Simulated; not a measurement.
# La2Fe2As2O2, r2SCAN +U: a self-consistent calculation at fixed positions

Program: an electronic-structure code (development build), plane waves with its own PAW datasets. The cell is a slab in vacuum. It was generated, and needn't be a real material.

## Input

Lengths are in Å, energies in eV and positions fractional. Keys for the starting density, mixing and convergence are left out.

```yaml
crystal:
  lattice:
    - [4.13921, 0.0, 0.0]
    - [0.017222, 4.151701, 0.0]
    - [0.0, 0.0, 18.993225]
  atoms:
    - { symbol: La, position: [0.231603, 0.252659, 0.334875] }
    - { symbol: La, position: [0.757016, 0.736474, 0.20434] }
    - { symbol: Fe, position: [0.748463, 0.251662, 0.037105] }
    - { symbol: Fe, position: [0.24874, 0.763985, 0.035281] }
    - { symbol: As, position: [0.240649, 0.252508, 0.110215] }
    - { symbol: As, position: [0.729379, 0.75535, 0.435039] }
    - { symbol: O, position: [0.741975, 0.252416, 0.269478] }
    - { symbol: O, position: [0.244396, 0.75122, 0.269671] }
kpoints:
  mp_grid: { grid: [4, 4, 1], shift: [0.0, 0.5, 0.0] }
magnetization:
  spin_polarized: false
scf:
  occupations: { method: fermi_dirac }
  lower_state_search: "off"
hamiltonian:
  pseudopotentials: { kind: paw }
  xc: r2scan
  hubbard:
    projectors: all-electron-ortho-atomic
    sites: [{ species: Fe, l: d, u_eff: 1.96 }]
basis:
  ecutwfc: 500
```

## Result

- Free energy: -32365.7669 eV per cell, -4045.7209 eV per atom (its zero depends on the PAW datasets)
- Energy extrapolated to zero smearing: -32365.6551 eV per cell
- Valence electrons: 96
- k-points at the start of the run: 8
- Spin: not polarised

Electrons near each atom are the smooth valence density's integral over a sphere (radii in Å: La 1.40, Fe 1.40, As 1.40, O 0.95). The spheres may overlap, only waves up to 11 Å⁻¹ are summed, and the values aren't ionic charges.

| Atom | Electrons |
|---|---|
| La 1 | 8.17 |
| La 2 | 8.18 |
| Fe 3 | 15.21 |
| Fe 4 | 15.18 |
| As 5 | 14.24 |
| As 6 | 13.64 |
| O 7 | 5.71 |
| O 8 | 5.71 |

Eigenvalues of the Hubbard occupation matrices (for one spin):

- Fe 3 3d: 0.19 0.34 0.94 0.96 0.97
- Fe 4 3d: 0.17 0.34 0.95 0.97 0.98

Long-wave Fourier components of the smooth valence density, as the integral over the cell of the density times exp(-iG·r), in electrons:

| h k l | d, Å | Re | Im |
|---|---|---|---|
| 0 0 1 | 18.993 | 24.7 | -53.7 |
| 0 0 2 | 9.497 | 15.8 | -11.2 |
| 0 0 3 | 6.331 | 17.7 | -27.2 |
| 0 0 4 | 4.748 | 13.2 | -18.8 |
| 0 1 0 | 4.152 | 0.59 | 0.09 |
| 1 0 0 | 4.139 | 0.05 | 0.00 |
| 0 1 1 | 4.056 | -2.03 | -14.9 |
| 0 1 -1 | 4.056 | 2.86 | -15.6 |
| 1 0 1 | 4.044 | -0.52 | -15.6 |
| 1 0 -1 | 4.044 | 3.83 | -14.4 |
| 0 1 2 | 3.804 | -10.6 | 4.20 |
| 0 1 -2 | 3.804 | 13.8 | 3.77 |
| 0 0 5 | 3.799 | 1.76 | -34.1 |
| 1 0 2 | 3.794 | -12.8 | 2.30 |

This state isn't known to be the ground state. Spin polarisation was switched off, and a magnetic state may lie much lower.
